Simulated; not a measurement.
# V2O8Eu2, r2SCAN: a self-consistent calculation at fixed positions

Program: an electronic-structure code (development build), plane waves with its own PAW datasets. The cell matches entry 1527825 of the Crystallography Open Database, at 1.025 times its volume per atom.

## Input

Lengths are in Å, energies in eV and positions fractional. Keys for the starting density, mixing and convergence are left out.

```yaml
crystal:
  lattice:
    - [-3.62956225, 3.62956225, 3.20107226]
    - [3.62956225, -3.62956225, 3.20107226]
    - [3.62956225, 3.62956225, -3.20107226]
  atoms:
    - { symbol: V, position: [0.5, 0.5, 0.0] }
    - { symbol: V, position: [0.25, 0.75, 0.5] }
    - { symbol: O, position: [0.54, 0.35, 0.19] }
    - { symbol: O, position: [0.1, 0.41, 0.31] }
    - { symbol: O, position: [0.16, 0.35, 0.81] }
    - { symbol: O, position: [0.1, 0.79, 0.69] }
    - { symbol: O, position: [0.21, 0.9, 0.31] }
    - { symbol: O, position: [0.65, 0.46, 0.81] }
    - { symbol: O, position: [0.59, 0.9, 0.69] }
    - { symbol: O, position: [0.65, 0.84, 0.19] }
    - { symbol: Eu, position: [0.0, 0.0, 0.0] }
    - { symbol: Eu, position: [0.75, 0.25, 0.5] }
kpoints:
  mp_grid: { grid: [4, 4, 4], shift: [0.0, 0.0, 0.0] }
magnetization:
  spin_polarized: false
scf:
  occupations: { method: fermi_dirac, width: 0.1318 }
  lower_state_search: standard
hamiltonian:
  pseudopotentials: { kind: paw }
  xc: r2scan
basis:
  ecutwfc: 500
```

## Result

- Free energy: -27944.9606 eV per cell, -2328.7467 eV per atom (its zero depends on the PAW datasets)
- Energy extrapolated to zero smearing: -27944.9411 eV per cell
- Valence electrons: 108
- k-points at the start of the run: 36 (the crystal's symmetry wasn't imposed)
- Spin: not polarised

Electrons near each atom are the smooth valence density's integral over a sphere (radii in Å: V 1.40, O 0.95, Eu 1.40). The spheres may overlap, only waves up to 11 Å⁻¹ are summed, and the values aren't ionic charges.

| Atom | Electrons |
|---|---|
| V 1 | 15.26 |
| V 2 | 15.26 |
| O 3 | 5.77 |
| O 4 | 5.78 |
| O 5 | 5.78 |
| O 6 | 5.78 |
| O 7 | 5.78 |
| O 8 | 5.78 |
| O 9 | 5.77 |
| O 10 | 5.78 |
| Eu 11 | 14.57 |
| Eu 12 | 14.57 |

Long-wave Fourier components of the smooth valence density, as its integral over the cell times exp(-iG·r), in electrons:

| h k l | d, Å | Re | Im |
|---|---|---|---|
| 0 1 0 | 4.801 | -0.71 | 0.71 |
| 0 1 -1 | 4.801 | -0.71 | -0.71 |
| 1 0 0 | 4.801 | -0.71 | -0.71 |
| 1 0 -1 | 4.801 | -0.71 | 0.71 |
| 1 -1 1 | 3.630 | 45.6 | -0.01 |
| 1 -1 -1 | 3.630 | 45.6 | 0.00 |
| 2 -1 0 | 2.895 | -4.68 | 4.68 |
| 2 -1 -1 | 2.895 | -4.68 | -4.68 |
| 0 1 1 | 2.895 | -4.68 | -4.68 |
| 0 1 -2 | 2.895 | -4.68 | 4.68 |
| 1 0 1 | 2.895 | -4.68 | 4.68 |
| 1 0 -2 | 2.895 | -4.68 | -4.68 |
| 1 -2 0 | 2.895 | -4.68 | 4.68 |
| 1 -2 1 | 2.895 | -4.68 | -4.68 |

This state isn't known to be the ground state.
